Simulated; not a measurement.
# Pd, PBEsol: a self-consistent calculation at fixed positions

Program: an electronic-structure code (development build), plane waves with its own PAW datasets. The cell matches entry 1011106 of the Crystallography Open Database, at 1.025 times its volume per atom.

## Input

Lengths are in Å, energies in eV and positions fractional. Keys for the starting density, mixing and convergence are left out.

```yaml
crystal:
  lattice:
    - [0.0, 1.956615, 1.956615]
    - [1.956615, 0.0, 1.956615]
    - [1.956615, 1.956615, 0.0]
  atoms:
    - { symbol: Pd, position: [0.0, 0.0, 0.0] }
kpoints:
  mp_grid: { grid: [8, 8, 8], shift: [0.0, 0.0, 0.0] }
magnetization:
  spin_polarized: false
scf:
  occupations: { method: fermi_dirac }
  lower_state_search: "off"
hamiltonian:
  pseudopotentials: { kind: paw }
  xc: pbesol
basis:
  ecutwfc: 420
```

## Result

- Free energy: -6906.6506 eV per cell, -6906.6506 eV per atom (its zero depends on the PAW datasets)
- Energy extrapolated to zero smearing: -6906.6184 eV per cell
- Valence electrons: 18
- k-points at the start of the run: 29
- Spin: not polarised

Electrons near each atom are the smooth valence density's integral over a sphere (radii in Å: Pd 1.40). The spheres may overlap, only waves up to 11 Å⁻¹ are summed, and the values aren't ionic charges.

| Atom | Electrons |
|---|---|
| Pd 1 | 17.32 |

Long-wave Fourier components of the smooth valence density, as its integral over the cell times exp(-iG·r), in electrons:

| h k l | d, Å | Re | Im |
|---|---|---|---|
| 0 0 1 | 2.259 | 8.71 | 0.00 |
| 0 1 0 | 2.259 | 8.71 | 0.00 |
| 1 0 0 | 2.259 | 8.71 | 0.00 |
| 1 1 1 | 2.259 | 8.71 | 0.00 |
| 0 1 1 | 1.957 | 7.14 | 0.00 |
| 1 0 1 | 1.957 | 7.14 | 0.00 |
| 1 1 0 | 1.957 | 7.14 | 0.00 |
| 0 1 -1 | 1.383 | 3.39 | 0.00 |
| 1 0 -1 | 1.383 | 3.39 | 0.00 |
| 1 1 2 | 1.383 | 3.39 | 0.00 |
| 1 2 1 | 1.383 | 3.39 | 0.00 |
| 1 -1 0 | 1.383 | 3.39 | 0.00 |
| 2 1 1 | 1.383 | 3.39 | 0.00 |
| 1 1 -1 | 1.180 | 1.91 | 0.00 |

This state isn't known to be the ground state.
